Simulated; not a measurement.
# Ge4S4, PBEsol: a self-consistent calculation at fixed positions

Program: an electronic-structure code (development build), plane waves with its own PAW datasets. The cell matches entry 2107064 of the Crystallography Open Database, at 1.022 times its volume per atom.

## Input

Lengths are in Å, energies in eV and positions fractional. Keys for the starting density, mixing and convergence are left out.

```yaml
crystal:
  lattice:
    - [10.54620844, 0.0, 0.0]
    - [0.0, 3.6675019, 0.0]
    - [0.0, 0.0, 4.32827676]
  atoms:
    - { symbol: Ge, position: [0.622, 0.25, 0.373] }
    - { symbol: Ge, position: [0.878, 0.75, 0.873] }
    - { symbol: Ge, position: [0.122, 0.25, 0.127] }
    - { symbol: Ge, position: [0.378, 0.75, 0.627] }
    - { symbol: S, position: [0.8491, 0.25, 0.5011] }
    - { symbol: S, position: [0.6509, 0.75, 0.0011] }
    - { symbol: S, position: [0.3491, 0.25, 0.9989] }
    - { symbol: S, position: [0.1509, 0.75, 0.4989] }
kpoints:
  mp_grid: { grid: [2, 5, 4], shift: [0.0, 0.0, 0.0] }
magnetization:
  spin_polarized: false
scf:
  occupations: { method: fermi_dirac }
  lower_state_search: "off"
hamiltonian:
  pseudopotentials: { kind: paw }
  xc: pbesol
basis:
  ecutwfc: 420
```

## Result

- Free energy: -20555.9430 eV per cell, -2569.4929 eV per atom (its zero depends on the PAW datasets)
- Energy extrapolated to zero smearing: -20555.9425 eV per cell
- Valence electrons: 80
- k-points at the start of the run: 18
- Spin: not polarised

Electrons near each atom are the smooth valence density's integral over a sphere (radii in Å: Ge 1.40, S 1.32). The spheres may overlap, only waves up to 11 Å⁻¹ are summed, and the values aren't ionic charges.

| Atom | Electrons |
|---|---|
| Ge 1 | 12.69 |
| Ge 2 | 12.69 |
| Ge 3 | 12.69 |
| Ge 4 | 12.69 |
| S 5 | 5.31 |
| S 6 | 5.31 |
| S 7 | 5.31 |
| S 8 | 5.31 |

Long-wave Fourier components of the smooth valence density, as its integral over the cell times exp(-iG·r), in electrons:

| h k l | d, Å | Re | Im |
|---|---|---|---|
| 2 0 0 | 5.273 | -3.92 | 0.00 |
| 1 0 1 | 4.004 | 13.4 | 0.00 |
| 1 0 -1 | 4.004 | 13.4 | 0.00 |
| 2 0 1 | 3.346 | -29.0 | 0.00 |
| 2 0 -1 | 3.346 | 29.0 | 0.00 |
| 2 1 0 | 3.011 | -28.5 | 0.00 |
| 2 -1 0 | 3.011 | 28.5 | 0.00 |
| 0 1 1 | 2.798 | -26.2 | 0.00 |
| 0 1 -1 | 2.798 | 26.2 | 0.00 |
| 3 0 1 | 2.729 | -8.42 | 0.00 |
| 3 0 -1 | 2.729 | -8.42 | 0.00 |
| 1 1 1 | 2.704 | -24.5 | 0.00 |
| 1 1 -1 | 2.704 | -24.5 | 0.00 |
| 1 -1 1 | 2.704 | 24.5 | 0.00 |

This state isn't known to be the ground state.
